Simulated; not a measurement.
# RhLiO2, BLYP: a self-consistent calculation at fixed positions

Program: an electronic-structure code (development build), plane waves with its own PAW datasets. The cell is strained, with displaced atoms. It was generated, and needn't be a real material.

## Input

Lengths are in Å, energies in eV and positions fractional. Keys for the starting density, mixing and convergence are left out.

```yaml
crystal:
  lattice:
    - [3.06661, 0.006968, -0.039547]
    - [-1.527271, 2.646, 0.030017]
    - [-1.593712, 0.898348, 4.789234]
  atoms:
    - { symbol: Rh, position: [0.930625, 0.016039, 0.030501] }
    - { symbol: Li, position: [0.502883, 0.559068, 0.475438] }
    - { symbol: O, position: [0.233724, 0.837562, 0.76526] }
    - { symbol: O, position: [0.707333, 0.225785, 0.24125] }
kpoints:
  mp_grid: { grid: [7, 7, 4], shift: [0.0, 0.0, 0.5] }
magnetization:
  spin_polarized: false
scf:
  occupations: { method: fermi_dirac }
  lower_state_search: "off"
hamiltonian:
  pseudopotentials: { kind: paw }
  xc: blyp
basis:
  ecutwfc: 420
```

## Result

- Free energy: -7760.3380 eV per cell, -1940.0845 eV per atom (its zero depends on the PAW datasets)
- Energy extrapolated to zero smearing: -7760.3368 eV per cell
- Valence electrons: 32
- k-points at the start of the run: 98
- Spin: not polarised

Electrons near each atom are the smooth valence density's integral over a sphere (radii in Å: Rh 1.40, Li 1.40, O 0.95). The spheres may overlap, only waves up to 11 Å⁻¹ are summed, and the values aren't ionic charges.

| Atom | Electrons |
|---|---|
| Rh 1 | 16.66 |
| Li 2 | 3.31 |
| O 3 | 5.62 |
| O 4 | 5.77 |

Long-wave Fourier components of the smooth valence density, as the integral over the cell of the density times exp(-iG·r), in electrons:

| h k l | d, Å | Re | Im |
|---|---|---|---|
| 0 0 1 | 4.765 | 12.0 | -2.96 |
| 1 -1 -1 | 2.616 | 2.86 | 4.84 |
| 1 0 0 | 2.606 | 6.13 | 3.85 |
| 0 1 0 | 2.601 | 10.4 | -0.86 |
| 1 0 -1 | 2.507 | 1.30 | 3.40 |
| 0 1 1 | 2.491 | 3.31 | -1.41 |
| 1 -1 0 | 2.462 | 2.34 | 2.35 |
| 0 0 2 | 2.382 | 2.11 | -2.39 |
| 1 -1 -2 | 2.155 | 11.6 | 8.53 |
| 0 1 -1 | 2.120 | 14.7 | -1.17 |
| 1 0 1 | 2.115 | 14.9 | 2.99 |
| 1 0 -2 | 1.965 | 2.74 | 5.19 |
| 0 1 2 | 1.951 | 1.58 | -2.26 |
| 1 -1 1 | 1.918 | 5.75 | 1.83 |

This state isn't known to be the ground state.
